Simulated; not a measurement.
# Ca2Cl4I3CsGe, PBE: a self-consistent calculation at fixed positions

Program: an electronic-structure code (development build), plane waves with its own PAW datasets. The cell is a stack of two films. It was generated, and needn't be a real material.

## Input

Lengths are in Å, energies in eV and positions fractional. Keys for the starting density, mixing and convergence are left out.

```yaml
crystal:
  lattice:
    - [6.060063, 0.010907, -0.051054]
    - [0.082701, 6.205215, 0.057586]
    - [-0.089489, 0.100447, 10.716129]
  atoms:
    - { symbol: Ca, position: [0.55005, 0.823887, 0.300933] }
    - { symbol: Ca, position: [0.059685, 0.344635, 0.108147] }
    - { symbol: Cl, position: [0.85326, 0.130432, 0.31059] }
    - { symbol: Cl, position: [0.309497, 0.51377, 0.302246] }
    - { symbol: Cl, position: [0.352582, 0.016119, 0.115372] }
    - { symbol: Cl, position: [0.788289, 0.633293, 0.097461] }
    - { symbol: I, position: [0.074133, 0.730032, 0.850874] }
    - { symbol: I, position: [0.565767, 0.73711, 0.583157] }
    - { symbol: I, position: [0.068581, 0.223342, 0.59669] }
    - { symbol: Cs, position: [0.563905, 0.280134, 0.861253] }
    - { symbol: Ge, position: [0.089877, 0.779257, 0.604002] }
kpoints:
  mp_grid: { grid: [3, 3, 2], shift: [0.5, 0.5, 0.5] }
magnetization:
  spin_polarized: false
scf:
  occupations: { method: fermi_dirac }
  lower_state_search: "off"
hamiltonian:
  pseudopotentials: { kind: paw }
  xc: pbe
basis:
  ecutwfc: 420
```

## Result

- Free energy: -40471.9820 eV per cell, -3679.2711 eV per atom (its zero depends on the PAW datasets)
- Energy extrapolated to zero smearing: -40471.9819 eV per cell
- Valence electrons: 122
- k-points at the start of the run: 9
- Spin: not polarised

Electrons near each atom are the smooth valence density's integral over a sphere (radii in Å: Ca 1.40, Cl 1.28, I 1.40, Cs 1.40, Ge 1.40). The spheres may overlap, only waves up to 11 Å⁻¹ are summed, and the values aren't ionic charges.

| Atom | Electrons |
|---|---|
| Ca 1 | 8.53 |
| Ca 2 | 8.47 |
| Cl 3 | 6.22 |
| Cl 4 | 6.27 |
| Cl 5 | 6.27 |
| Cl 6 | 6.28 |
| I 7 | 15.13 |
| I 8 | 15.12 |
| I 9 | 15.08 |
| Cs 10 | 6.67 |
| Ge 11 | 12.53 |

Long-wave Fourier components of the smooth valence density, as its integral over the cell times exp(-iG·r), in electrons:

| h k l | d, Å | Re | Im |
|---|---|---|---|
| 0 0 1 | 10.714 | -13.3 | 9.16 |
| 0 1 0 | 6.204 | -0.40 | 21.1 |
| 1 0 0 | 6.059 | 16.5 | -11.1 |
| 0 1 1 | 5.413 | -19.3 | -8.79 |
| 0 0 2 | 5.357 | -1.06 | -24.4 |
| 0 1 -1 | 5.326 | 4.47 | -7.61 |
| 1 0 -1 | 5.313 | -5.25 | -14.8 |
| 1 0 1 | 5.236 | 9.99 | 16.6 |
| 1 1 0 | 4.368 | -4.18 | -10.3 |
| 1 -1 0 | 4.302 | -0.82 | 11.1 |
| 0 1 2 | 4.093 | -2.76 | -3.00 |
| 1 0 -2 | 4.048 | 9.44 | 10.9 |
| 1 1 1 | 4.046 | -17.7 | 27.6 |
| 1 1 -1 | 4.044 | 3.57 | 3.46 |

This state isn't known to be the ground state.
